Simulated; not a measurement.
# LaSeAl2Ni2, PBE with spin-orbit coupling: a self-consistent calculation at fixed positions

Program: an electronic-structure code (development build), plane waves with its own PAW datasets. The cell is a known structure type with other elements put in, at an estimated volume. It was generated, and needn't be a real material.

## Input

Lengths are in Å, energies in eV and positions fractional. Keys for the starting density, mixing and convergence are left out.

```yaml
crystal:
  lattice:
    - [4.410357, 0.0, 0.0]
    - [0.0, 4.410357, 0.0]
    - [0.0, 0.0, 5.930022]
  atoms:
    - { symbol: La, position: [0.0, 0.0, 0.5] }
    - { symbol: Se, position: [0.0, 0.0, 0.0] }
    - { symbol: Al, position: [0.5, 0.5, 0.2537] }
    - { symbol: Al, position: [0.5, 0.5, 0.7463] }
    - { symbol: Ni, position: [0.0, 0.5, 0.0] }
    - { symbol: Ni, position: [0.5, 0.0, 0.0] }
kpoints:
  mp_grid: { grid: [4, 4, 3], shift: [0.5, 0.5, 0.5] }
magnetization:
  noncollinear: true
  spin_orbit: true
scf:
  occupations: { method: fermi_dirac }
hamiltonian:
  pseudopotentials: { kind: paw_fr }
  xc: pbe
basis:
  ecutwfc: 420
```

## Result

- Free energy: -24481.8277 eV per cell, -4080.3046 eV per atom (its zero depends on the PAW datasets)
- Energy extrapolated to zero smearing: -24481.7455 eV per cell
- Valence electrons: 69
- k-points at the start of the run: 6
- Spin: spinor wavefunctions, with every site's spin moment under 0.01 μB

Electrons near each atom are the smooth valence density's integral over a sphere (radii in Å: La 1.40, Se 1.40, Al 1.40, Ni 1.38). The spheres may overlap, only waves up to 11 Å⁻¹ are summed, and the values aren't ionic charges.

| Atom | Electrons |
|---|---|
| La 1 | 8.18 |
| Se 2 | 15.68 |
| Al 3 | 1.96 |
| Al 4 | 1.96 |
| Ni 5 | 17.94 |
| Ni 6 | 17.94 |

Long-wave Fourier components of the smooth valence density, as its integral over the cell times exp(-iG·r), in electrons:

| h k l | d, Å | Re | Im |
|---|---|---|---|
| 0 0 1 | 5.930 | 39.2 | 0.00 |
| 0 1 0 | 4.410 | 16.9 | 0.00 |
| 1 0 0 | 4.410 | 16.9 | 0.00 |
| 0 1 1 | 3.539 | 6.87 | 0.00 |
| 0 1 -1 | 3.539 | 6.87 | 0.00 |
| 1 0 1 | 3.539 | 6.87 | 0.00 |
| 1 0 -1 | 3.539 | 6.87 | 0.00 |
| 1 1 0 | 3.119 | -11.3 | 0.00 |
| 1 -1 0 | 3.119 | -11.3 | 0.00 |
| 0 0 2 | 2.965 | 40.7 | 0.00 |
| 1 1 1 | 2.760 | -19.2 | 0.00 |
| 1 1 -1 | 2.760 | -19.2 | 0.00 |
| 1 -1 1 | 2.760 | -19.2 | 0.00 |
| 1 -1 -1 | 2.760 | -19.2 | 0.00 |

This state isn't known to be the ground state.
